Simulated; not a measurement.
# Hg2Ba2Pb2, PBEsol: a self-consistent calculation at fixed positions

Program: an electronic-structure code (development build), plane waves with its own PAW datasets. The cell is a known structure type with other elements put in, at an estimated volume, with no exact symmetry. It was generated, and needn't be a real material.

## Input

Lengths are in Å, energies in eV and positions fractional. Keys for the starting density, mixing and convergence are left out.

```yaml
crystal:
  lattice:
    - [5.27558651, -0.05060671, -0.06509506]
    - [-2.68162066, 4.43970391, 0.06615169]
    - [-0.1301485, 0.07758281, 10.35622685]
  atoms:
    - { symbol: Hg, position: [0.360529, 0.641162, 0.226283] }
    - { symbol: Hg, position: [0.67867, 0.308188, 0.748061] }
    - { symbol: Ba, position: [0.997017, 0.020933, 0.993461] }
    - { symbol: Ba, position: [0.04472, 0.048024, 0.484652] }
    - { symbol: Pb, position: [0.369321, 0.742511, 0.754376] }
    - { symbol: Pb, position: [0.65368, 0.291312, 0.241619] }
kpoints:
  mp_grid: { grid: [4, 4, 2], shift: [0.0, 0.5, 0.5] }
magnetization:
  spin_polarized: false
scf:
  occupations: { method: methfessel_paxton, width: 0.0426 }
  lower_state_search: "off"
hamiltonian:
  pseudopotentials: { kind: paw }
  xc: pbesol
basis:
  ecutwfc: 420
```

## Result

- Free energy: -62573.1891 eV per cell, -10428.8648 eV per atom (its zero depends on the PAW datasets)
- Energy extrapolated to zero smearing: -62573.1892 eV per cell
- Valence electrons: 88
- k-points at the start of the run: 16
- Spin: not polarised

Electrons near each atom are the smooth valence density's integral over a sphere (radii in Å: Hg 1.40, Ba 1.40, Pb 1.40). The spheres may overlap, only waves up to 11 Å⁻¹ are summed, and the values aren't ionic charges.

| Atom | Electrons |
|---|---|
| Hg 1 | 18.57 |
| Hg 2 | 18.65 |
| Ba 3 | 7.30 |
| Ba 4 | 7.29 |
| Pb 5 | 12.15 |
| Pb 6 | 12.06 |

Long-wave Fourier components of the smooth valence density, as the integral over the cell of the density times exp(-iG·r), in electrons:

| h k l | d, Å | Re | Im |
|---|---|---|---|
| 0 0 1 | 10.353 | 3.72 | -0.26 |
| 0 0 2 | 5.176 | -42.2 | -4.14 |
| 1 -1 0 | 4.566 | -16.6 | 4.62 |
| 1 0 0 | 4.489 | -18.8 | 1.57 |
| 0 1 0 | 4.413 | -7.78 | -4.63 |
| 1 -1 -1 | 4.223 | -12.5 | 11.5 |
| 1 0 -1 | 4.139 | 8.81 | -1.83 |
| 1 -1 1 | 4.134 | 10.8 | -5.54 |
| 1 0 1 | 4.099 | -12.0 | 1.54 |
| 0 1 1 | 4.082 | 5.36 | 8.46 |
| 0 1 -1 | 4.038 | -7.96 | -3.28 |
| 1 -1 -2 | 3.475 | 29.3 | -4.30 |
| 0 0 3 | 3.451 | -7.35 | -2.14 |
| 1 0 -2 | 3.414 | 34.5 | -8.08 |

This state isn't known to be the ground state.
